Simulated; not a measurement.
# O2NaRb, r2SCAN: a self-consistent calculation at fixed positions

Program: an electronic-structure code (development build), plane waves with its own PAW datasets. The cell is a known structure type with other elements put in, then strained and with its atoms displaced. It was generated, and needn't be a real material.

## Input

Lengths are in Å, energies in eV and positions fractional. Keys for the starting density, mixing and convergence are left out.

```yaml
crystal:
  lattice:
    - [1.775035, 3.029196, -0.014657]
    - [-1.742115, 3.010189, -0.020889]
    - [-0.000741, -2.046822, 5.76662]
  atoms:
    - { symbol: O, position: [0.270221, 0.243137, 0.750225] }
    - { symbol: O, position: [0.755049, 0.773254, 0.2562] }
    - { symbol: Na, position: [0.502227, 0.491876, 0.490974] }
    - { symbol: Rb, position: [0.9863, 0.01677, 0.006891] }
kpoints:
  mp_grid: { grid: [6, 6, 3], shift: [0.0, 0.0, 0.0] }
magnetization:
  spin_polarized: false
scf:
  occupations: { method: tetrahedron }
  lower_state_search: "off"
hamiltonian:
  pseudopotentials: { kind: paw }
  xc: r2scan
basis:
  ecutwfc: 500
```

## Result

- Free energy: -5899.6231 eV per cell, -1474.9058 eV per atom (its zero depends on the PAW datasets)
- Valence electrons: 30
- k-points at the start of the run: 56
- Spin: not polarised

Electrons near each atom are the smooth valence density's integral over a sphere (radii in Å: O 0.95, Na 1.40, Rb 1.40). The spheres may overlap, only waves up to 11 Å⁻¹ are summed, and the values aren't ionic charges.

| Atom | Electrons |
|---|---|
| O 1 | 5.43 |
| O 2 | 5.46 |
| Na 3 | 8.35 |
| Rb 4 | 7.64 |

Long-wave Fourier components of the smooth valence density, as its integral over the cell times exp(-iG·r), in electrons:

| h k l | d, Å | Re | Im |
|---|---|---|---|
| 0 0 1 | 5.754 | -1.22 | -0.76 |
| 1 0 0 | 3.006 | -2.93 | 0.48 |
| 1 1 -1 | 2.980 | -2.76 | 0.22 |
| 0 1 0 | 2.975 | -1.68 | -0.80 |
| 1 0 -1 | 2.881 | 1.81 | 0.55 |
| 0 0 2 | 2.877 | 1.77 | 0.76 |
| 0 1 -1 | 2.863 | 1.85 | -0.01 |
| 1 1 0 | 2.840 | 1.88 | 1.29 |
| 1 0 1 | 2.490 | 16.9 | -0.38 |
| 1 1 -2 | 2.488 | 16.9 | -0.96 |
| 0 1 1 | 2.467 | 16.6 | -0.34 |
| 1 0 -2 | 2.291 | -2.64 | 1.15 |
| 0 1 -2 | 2.285 | -3.64 | 0.31 |
| 1 1 1 | 2.260 | -2.81 | -0.76 |

This state isn't known to be the ground state.
